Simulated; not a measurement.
# Ta2B4, a composed functional: a self-consistent calculation at fixed positions

Program: an electronic-structure code (development build), plane waves with its own PAW datasets. The cell is strained, with displaced atoms. It was generated, and needn't be a real material.

## Input

Lengths are in Å, energies in eV and positions fractional. Keys for the starting density, mixing and convergence are left out.

```yaml
crystal:
  lattice:
    - [1.557528, 2.607838, -3.214465]
    - [-1.569577, 2.69407, 0.065929]
    - [1.456882, 2.70828, 3.249672]
  atoms:
    - { symbol: Ta, position: [0.997319, 0.969176, 0.99092] }
    - { symbol: Ta, position: [0.508475, 0.988061, 0.529726] }
    - { symbol: B, position: [0.408589, 0.358913, 0.923374] }
    - { symbol: B, position: [0.921, 0.340201, 0.407943] }
    - { symbol: B, position: [0.066602, 0.695129, 0.597534] }
    - { symbol: B, position: [0.59942, 0.647023, 0.11843] }
kpoints:
  mp_grid: { grid: [5, 7, 5], shift: [0.5, 0.0, 0.0] }
magnetization:
  spin_polarized: false
scf:
  occupations: { method: cold, width: 0.1865 }
  lower_state_search: "off"
hamiltonian:
  pseudopotentials: { kind: paw }
  xc: { exchange: r2scan, correlation: pbe }
basis:
  ecutwfc: 500
```

## Result

- Free energy: -20514.3945 eV per cell, -3419.0658 eV per atom (its zero depends on the PAW datasets)
- Energy extrapolated to zero smearing: -20514.3953 eV per cell
- Valence electrons: 38
- k-points at the start of the run: 88
- Spin: not polarised

Electrons near each atom are the smooth valence density's integral over a sphere (radii in Å: Ta 1.40, B 1.15). The spheres may overlap, only waves up to 11 Å⁻¹ are summed, and the values aren't ionic charges.

| Atom | Electrons |
|---|---|
| Ta 1 | 11.78 |
| Ta 2 | 11.73 |
| B 3 | 3.48 |
| B 4 | 3.67 |
| B 5 | 3.59 |
| B 6 | 3.59 |

Long-wave Fourier components of the smooth valence density, as the integral over the cell of the density times exp(-iG·r), in electrons:

| h k l | d, Å | Re | Im |
|---|---|---|---|
| 1 0 0 | 4.111 | 0.31 | 0.88 |
| 0 0 1 | 4.066 | 0.07 | 1.79 |
| 1 0 -1 | 3.230 | 8.12 | 0.16 |
| 0 1 1 | 2.854 | -0.71 | 2.41 |
| 1 1 0 | 2.761 | 0.04 | 1.13 |
| 0 1 0 | 2.692 | 8.79 | 1.74 |
| 1 1 1 | 2.675 | 8.50 | 0.96 |
| 1 0 1 | 2.640 | 9.03 | -0.82 |
| 1 -1 -1 | 2.112 | 8.86 | -0.50 |
| 0 1 2 | 2.092 | 8.78 | -0.30 |
| 2 0 0 | 2.055 | 8.37 | -0.23 |
| 0 0 2 | 2.033 | 7.51 | -0.98 |
| 2 1 0 | 2.030 | 8.06 | 0.61 |
| 1 1 -1 | 2.026 | 8.32 | 1.28 |

This state isn't known to be the ground state.
